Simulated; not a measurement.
# Er4Co2Si4, PBE: a self-consistent calculation at fixed positions

Program: an electronic-structure code (development build), plane waves with its own PAW datasets. The cell matches entry 1532883 of the Crystallography Open Database, at 0.995 times its volume per atom.

## Input

Lengths are in Å, energies in eV and positions fractional. Keys for the starting density, mixing and convergence are left out.

```yaml
crystal:
  lattice:
    - [0.0, 4.107616, 0.0]
    - [5.134519, -2.053808, 0.0]
    - [-0.402914, 2.053808, -8.660389]
  atoms:
    - { symbol: Er, position: [0.00122, 0.6746, 0.67216] }
    - { symbol: Er, position: [0.99878, 0.3254, 0.32784] }
    - { symbol: Co, position: [0.2732, 0.9175, 0.3711] }
    - { symbol: Co, position: [0.7268, 0.0825, 0.6289] }
    - { symbol: Si, position: [0.4911, 0.8594, 0.8772] }
    - { symbol: Si, position: [0.5089, 0.1406, 0.1228] }
    - { symbol: Si, position: [0.3535, 0.272, 0.565] }
    - { symbol: Si, position: [0.6465, 0.728, 0.435] }
    - { symbol: Er, position: [0.18766, 0.26765, 0.89233] }
    - { symbol: Er, position: [0.81234, 0.73235, 0.10767] }
kpoints:
  mp_grid: { grid: [5, 4, 2], shift: [0.0, 0.0, 0.0] }
magnetization:
  spin_polarized: false
scf:
  occupations: { method: fermi_dirac }
  lower_state_search: "off"
hamiltonian:
  pseudopotentials: { kind: paw }
  xc: pbe
basis:
  ecutwfc: 420
```

## Result

- Free energy: -61146.4275 eV per cell, -6114.6427 eV per atom (its zero depends on the PAW datasets)
- Energy extrapolated to zero smearing: -61145.3235 eV per cell
- Valence electrons: 138
- k-points at the start of the run: 22
- Spin: not polarised

Electrons near each atom are the smooth valence density's integral over a sphere (radii in Å: Er 1.40, Co 1.39, Si 1.40). The spheres may overlap, only waves up to 11 Å⁻¹ are summed, and the values aren't ionic charges.

| Atom | Electrons |
|---|---|
| Er 1 | 20.12 |
| Er 2 | 20.12 |
| Co 3 | 16.88 |
| Co 4 | 16.88 |
| Si 5 | 3.51 |
| Si 6 | 3.51 |
| Si 7 | 3.58 |
| Si 8 | 3.58 |
| Er 9 | 20.10 |
| Er 10 | 20.10 |

Long-wave Fourier components of the smooth valence density, as its integral over the cell times exp(-iG·r), in electrons:

| h k l | d, Å | Re | Im |
|---|---|---|---|
| 0 0 1 | 8.660 | -11.1 | 0.00 |
| 0 1 0 | 5.129 | 8.08 | 0.00 |
| 0 1 -1 | 4.506 | -14.4 | 0.00 |
| 0 0 2 | 4.330 | -10.4 | 0.00 |
| 0 1 1 | 4.326 | -6.26 | 0.00 |
| 1 0 0 | 3.738 | 35.7 | 0.00 |
| 1 -1 1 | 3.738 | 35.7 | 0.00 |
| 1 0 1 | 3.711 | -2.89 | 0.00 |
| 1 -1 0 | 3.711 | -2.89 | 0.00 |
| 0 1 -2 | 3.387 | -29.8 | 0.00 |
| 0 1 2 | 3.235 | 40.6 | 0.00 |
| 1 0 -1 | 3.208 | -3.06 | 0.00 |
| 1 -1 2 | 3.208 | -3.06 | 0.00 |
| 1 0 2 | 3.157 | 36.1 | 0.00 |

This state isn't known to be the ground state.
